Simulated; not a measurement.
# K2PtCl6, r2SCAN: a self-consistent calculation at fixed positions

Program: an electronic-structure code (development build), plane waves with its own PAW datasets. The cell matches entry 2105526 of the Crystallography Open Database, at 1.005 times its volume per atom.

## Input

Lengths are in Å, energies in eV and positions fractional. Keys for the starting density, mixing and convergence are left out.

```yaml
crystal:
  lattice:
    - [0.0, 4.853856, 4.853856]
    - [4.853856, 0.0, 4.853856]
    - [4.853856, 4.853856, 0.0]
  atoms:
    - { symbol: K, position: [0.25, 0.25, 0.25] }
    - { symbol: K, position: [0.75, 0.75, 0.75] }
    - { symbol: Pt, position: [0.0, 0.0, 0.0] }
    - { symbol: Cl, position: [0.76098, 0.23902, 0.23902] }
    - { symbol: Cl, position: [0.23902, 0.76098, 0.23902] }
    - { symbol: Cl, position: [0.23902, 0.76098, 0.76098] }
    - { symbol: Cl, position: [0.76098, 0.23902, 0.76098] }
    - { symbol: Cl, position: [0.23902, 0.23902, 0.76098] }
    - { symbol: Cl, position: [0.76098, 0.76098, 0.23902] }
kpoints:
  mp_grid: { grid: [3, 3, 3], shift: [0.0, 0.0, 0.0] }
magnetization:
  spin_polarized: false
scf:
  occupations: { method: gaussian, width: 0.1465 }
  lower_state_search: "off"
hamiltonian:
  pseudopotentials: { kind: paw }
  xc: r2scan
basis:
  ecutwfc: 500
```

## Result

- Free energy: -22135.9805 eV per cell, -2459.5534 eV per atom (its zero depends on the PAW datasets)
- Energy extrapolated to zero smearing: -22135.9805 eV per cell
- Valence electrons: 78
- k-points at the start of the run: 4
- Spin: not polarised

Electrons near each atom are the smooth valence density's integral over a sphere (radii in Å: K 1.40, Pt 1.40, Cl 1.28). The spheres may overlap, only waves up to 11 Å⁻¹ are summed, and the values aren't ionic charges.

| Atom | Electrons |
|---|---|
| K 1 | 7.79 |
| K 2 | 7.79 |
| Pt 3 | 17.19 |
| Cl 4 | 6.25 |
| Cl 5 | 6.25 |
| Cl 6 | 6.25 |
| Cl 7 | 6.25 |
| Cl 8 | 6.25 |
| Cl 9 | 6.25 |

Long-wave Fourier components of the smooth valence density, as its integral over the cell times exp(-iG·r), in electrons:

| h k l | d, Å | Re | Im |
|---|---|---|---|
| 0 0 1 | 5.605 | 17.6 | 0.00 |
| 0 1 0 | 5.605 | 17.6 | 0.00 |
| 1 0 0 | 5.605 | 17.6 | 0.00 |
| 1 1 1 | 5.605 | 17.6 | 0.00 |
| 0 1 1 | 4.854 | 11.5 | 0.00 |
| 1 0 1 | 4.854 | 11.5 | 0.00 |
| 1 1 0 | 4.854 | 11.5 | 0.00 |
| 0 1 -1 | 3.432 | 14.8 | 0.00 |
| 1 0 -1 | 3.432 | 14.8 | 0.00 |
| 1 1 2 | 3.432 | 14.8 | 0.00 |
| 1 2 1 | 3.432 | 14.8 | 0.00 |
| 1 -1 0 | 3.432 | 14.8 | 0.00 |
| 2 1 1 | 3.432 | 14.8 | 0.00 |
| 0 1 2 | 2.927 | 10.0 | 0.00 |

This state isn't known to be the ground state.
